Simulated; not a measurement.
# Bi2O4ClEu, PBE: a self-consistent calculation at fixed positions

Program: an electronic-structure code (development build), plane waves with its own PAW datasets. The cell is strained, with displaced atoms. It was generated, and needn't be a real material.

## Input

Lengths are in Å, energies in eV and positions fractional. Keys for the starting density, mixing and convergence are left out.

```yaml
crystal:
  lattice:
    - [3.832046, -0.009564, -0.074637]
    - [-0.009564, 3.799682, -0.018787]
    - [-0.171803, -0.043245, 9.228745]
  atoms:
    - { symbol: Bi, position: [0.54808, 0.513042, 0.722348] }
    - { symbol: Bi, position: [0.438845, 0.519896, 0.269797] }
    - { symbol: O, position: [0.459306, 0.985616, 0.861575] }
    - { symbol: O, position: [0.958723, 0.513534, 0.847417] }
    - { symbol: O, position: [0.485801, 0.997551, 0.158988] }
    - { symbol: O, position: [0.015022, 0.535429, 0.136798] }
    - { symbol: Cl, position: [0.985293, 0.987878, 0.493576] }
    - { symbol: Eu, position: [0.020569, 0.016866, 0.993535] }
kpoints:
  mp_grid: { grid: [5, 5, 2], shift: [0.0, 0.0, 0.0] }
magnetization:
  spin_polarized: false
scf:
  occupations: { method: fermi_dirac }
  lower_state_search: "off"
hamiltonian:
  pseudopotentials: { kind: paw }
  xc: pbe
basis:
  ecutwfc: 420
```

## Result

- Free energy: -36906.0919 eV per cell, -4613.2615 eV per atom (its zero depends on the PAW datasets)
- Energy extrapolated to zero smearing: -36905.7432 eV per cell
- Valence electrons: 78
- k-points at the start of the run: 26
- Spin: not polarised

Electrons near each atom are the smooth valence density's integral over a sphere (radii in Å: Bi 1.40, O 0.95, Cl 1.28, Eu 1.40). The spheres may overlap, only waves up to 11 Å⁻¹ are summed, and the values aren't ionic charges.

| Atom | Electrons |
|---|---|
| Bi 1 | 12.92 |
| Bi 2 | 12.93 |
| O 3 | 5.71 |
| O 4 | 5.80 |
| O 5 | 5.73 |
| O 6 | 5.76 |
| Cl 7 | 6.18 |
| Eu 8 | 15.01 |

Long-wave Fourier components of the smooth valence density, as the integral over the cell of the density times exp(-iG·r), in electrons:

| h k l | d, Å | Re | Im |
|---|---|---|---|
| 0 0 1 | 9.223 | 19.2 | 0.15 |
| 0 0 2 | 4.612 | -8.45 | 0.59 |
| 1 0 0 | 3.830 | -2.09 | -2.75 |
| 0 1 0 | 3.800 | -2.90 | 3.19 |
| 1 0 -1 | 3.586 | 16.3 | -3.26 |
| 0 1 -1 | 3.525 | 8.65 | 0.02 |
| 0 1 1 | 3.501 | 9.92 | -0.95 |
| 1 0 1 | 3.490 | 2.83 | -1.65 |
| 0 0 3 | 3.074 | -3.75 | 1.70 |
| 1 0 -2 | 3.003 | 26.8 | -1.43 |
| 0 1 -2 | 2.947 | 26.7 | -4.80 |
| 0 1 2 | 2.918 | 27.0 | -0.40 |
| 1 0 2 | 2.893 | 27.2 | 0.97 |
| 1 -1 0 | 2.704 | 8.13 | -1.25 |

This state isn't known to be the ground state. Spin polarisation was switched off, and a magnetic state may lie much lower.
